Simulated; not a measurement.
# O7LaCo2B2, PBE: a self-consistent calculation at fixed positions

Program: an electronic-structure code (development build), plane waves with its own PAW datasets. The cell is a known structure type with other elements put in, then strained and with its atoms displaced. It was generated, and needn't be a real material.

## Input

Lengths are in Å, energies in eV and positions fractional. Keys for the starting density, mixing and convergence are left out.

```yaml
crystal:
  lattice:
    - [2.388992, 4.154527, 0.000475]
    - [-2.385508, 4.152516, -0.014285]
    - [0.022853, -2.781983, 7.833724]
  atoms:
    - { symbol: O, position: [0.498187, 0.486822, 0.493923] }
    - { symbol: O, position: [0.329271, 0.964723, 0.796517] }
    - { symbol: O, position: [0.516873, 0.306538, 0.79469] }
    - { symbol: O, position: [0.956165, 0.515088, 0.795365] }
    - { symbol: O, position: [0.477558, 0.052844, 0.209362] }
    - { symbol: O, position: [0.047504, 0.667894, 0.211206] }
    - { symbol: O, position: [0.670884, 0.494451, 0.214498] }
    - { symbol: La, position: [0.01814, 0.993907, 0.001659] }
    - { symbol: Co, position: [0.568854, 0.57186, 0.711307] }
    - { symbol: Co, position: [0.436639, 0.437374, 0.2882] }
    - { symbol: B, position: [0.743013, 0.736336, 0.204784] }
    - { symbol: B, position: [0.254957, 0.275595, 0.798709] }
kpoints:
  mp_grid: { grid: [5, 5, 3], shift: [0.5, 0.0, 0.0] }
magnetization:
  spin_polarized: false
scf:
  occupations: { method: fermi_dirac }
  lower_state_search: "off"
hamiltonian:
  pseudopotentials: { kind: paw }
  xc: pbe
basis:
  ecutwfc: 420
```

## Result

- Free energy: -20787.0856 eV per cell, -1732.2571 eV per atom (its zero depends on the PAW datasets)
- Energy extrapolated to zero smearing: -20786.9776 eV per cell
- Valence electrons: 93
- k-points at the start of the run: 38
- Spin: not polarised

Electrons near each atom are the smooth valence density's integral over a sphere (radii in Å: O 0.95, La 1.40, Co 1.39, B 1.15). The spheres may overlap, only waves up to 11 Å⁻¹ are summed, and the values aren't ionic charges.

| Atom | Electrons |
|---|---|
| O 1 | 5.82 |
| O 2 | 6.03 |
| O 3 | 5.97 |
| O 4 | 6.05 |
| O 5 | 5.97 |
| O 6 | 6.07 |
| O 7 | 6.07 |
| La 8 | 8.16 |
| Co 9 | 19.11 |
| Co 10 | 20.22 |
| B 11 | 5.50 |
| B 12 | 6.01 |

Long-wave Fourier components of the smooth valence density, as its integral over the cell times exp(-iG·r), in electrons:

| h k l | d, Å | Re | Im |
|---|---|---|---|
| 0 0 1 | 7.829 | 6.09 | -0.50 |
| 1 1 -1 | 4.092 | -29.3 | 1.15 |
| 1 0 0 | 4.081 | -30.4 | -0.59 |
| 0 1 0 | 4.070 | -29.9 | -0.02 |
| 0 0 2 | 3.914 | -43.1 | 1.47 |
| 1 1 0 | 3.912 | 18.4 | -0.44 |
| 0 1 -1 | 3.911 | 18.1 | -1.10 |
| 1 0 -1 | 3.901 | 18.5 | -1.41 |
| 1 1 -2 | 3.396 | 10.2 | 0.24 |
| 1 0 1 | 3.390 | 10.8 | -0.60 |
| 0 1 1 | 3.371 | 11.7 | 1.33 |
| 0 1 -2 | 3.116 | 15.4 | 0.03 |
| 1 1 1 | 3.107 | 13.3 | -2.02 |
| 1 0 -2 | 3.101 | 16.0 | -0.29 |

This state isn't known to be the ground state.
